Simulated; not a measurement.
# Hf2Br8, PBE: a self-consistent calculation at fixed positions

Program: an electronic-structure code (development build), plane waves with its own PAW datasets. The cell is a known structure type with other elements put in, at an estimated volume. It was generated, and needn't be a real material.

## Input

Lengths are in Å, energies in eV and positions fractional. Keys for the starting density, mixing and convergence are left out.

```yaml
crystal:
  lattice:
    - [6.622967, 0.0, 0.0]
    - [0.0, 7.722084, 0.0]
    - [-2.118303, 0.0, 6.134593]
  atoms:
    - { symbol: Hf, position: [0.5, 0.33737, 0.25] }
    - { symbol: Hf, position: [0.5, 0.66263, 0.75] }
    - { symbol: Br, position: [0.2742, 0.6063, 0.0029] }
    - { symbol: Br, position: [0.7258, 0.6063, 0.4971] }
    - { symbol: Br, position: [0.7258, 0.3937, 0.9971] }
    - { symbol: Br, position: [0.2742, 0.3937, 0.5029] }
    - { symbol: Br, position: [0.2443, 0.1375, 0.0233] }
    - { symbol: Br, position: [0.7557, 0.1375, 0.4767] }
    - { symbol: Br, position: [0.7557, 0.8625, 0.9767] }
    - { symbol: Br, position: [0.2443, 0.8625, 0.5233] }
kpoints:
  mp_grid: { grid: [3, 3, 3], shift: [0.5, 0.0, 0.5] }
magnetization:
  spin_polarized: false
scf:
  occupations: { method: fermi_dirac }
  lower_state_search: "off"
hamiltonian:
  pseudopotentials: { kind: paw }
  xc: pbe
basis:
  ecutwfc: 420
```

## Result

- Free energy: -53721.7868 eV per cell, -5372.1787 eV per atom (its zero depends on the PAW datasets)
- Energy extrapolated to zero smearing: -53721.7868 eV per cell
- Valence electrons: 108
- k-points at the start of the run: 10
- Spin: not polarised

Electrons near each atom are the smooth valence density's integral over a sphere (radii in Å: Hf 1.40, Br 1.40). The spheres may overlap, only waves up to 11 Å⁻¹ are summed, and the values aren't ionic charges.

| Atom | Electrons |
|---|---|
| Hf 1 | 24.07 |
| Hf 2 | 24.07 |
| Br 3 | 6.17 |
| Br 4 | 6.17 |
| Br 5 | 6.17 |
| Br 6 | 6.17 |
| Br 7 | 6.16 |
| Br 8 | 6.16 |
| Br 9 | 6.16 |
| Br 10 | 6.16 |

Long-wave Fourier components of the smooth valence density, as the integral over the cell of the density times exp(-iG·r), in electrons:

| h k l | d, Å | Re | Im |
|---|---|---|---|
| 0 1 0 | 7.722 | -28.3 | 0.00 |
| 1 0 0 | 6.260 | -48.9 | 0.00 |
| 1 1 0 | 4.863 | 25.3 | 0.00 |
| 1 -1 0 | 4.863 | 25.3 | 0.00 |
| 0 1 1 | 4.803 | -38.7 | 0.00 |
| 0 1 -1 | 4.803 | 38.7 | 0.00 |
| 1 1 -1 | 4.391 | -38.2 | 0.00 |
| 1 -1 -1 | 4.391 | 38.2 | 0.00 |
| 0 2 0 | 3.861 | -17.0 | 0.00 |
| 1 1 1 | 3.413 | 29.6 | 0.00 |
| 1 -1 1 | 3.413 | -29.6 | 0.00 |
| 1 2 0 | 3.286 | 16.1 | 0.00 |
| 1 -2 0 | 3.286 | 16.1 | 0.00 |
| 0 2 1 | 3.268 | 30.2 | 0.00 |

This state isn't known to be the ground state.
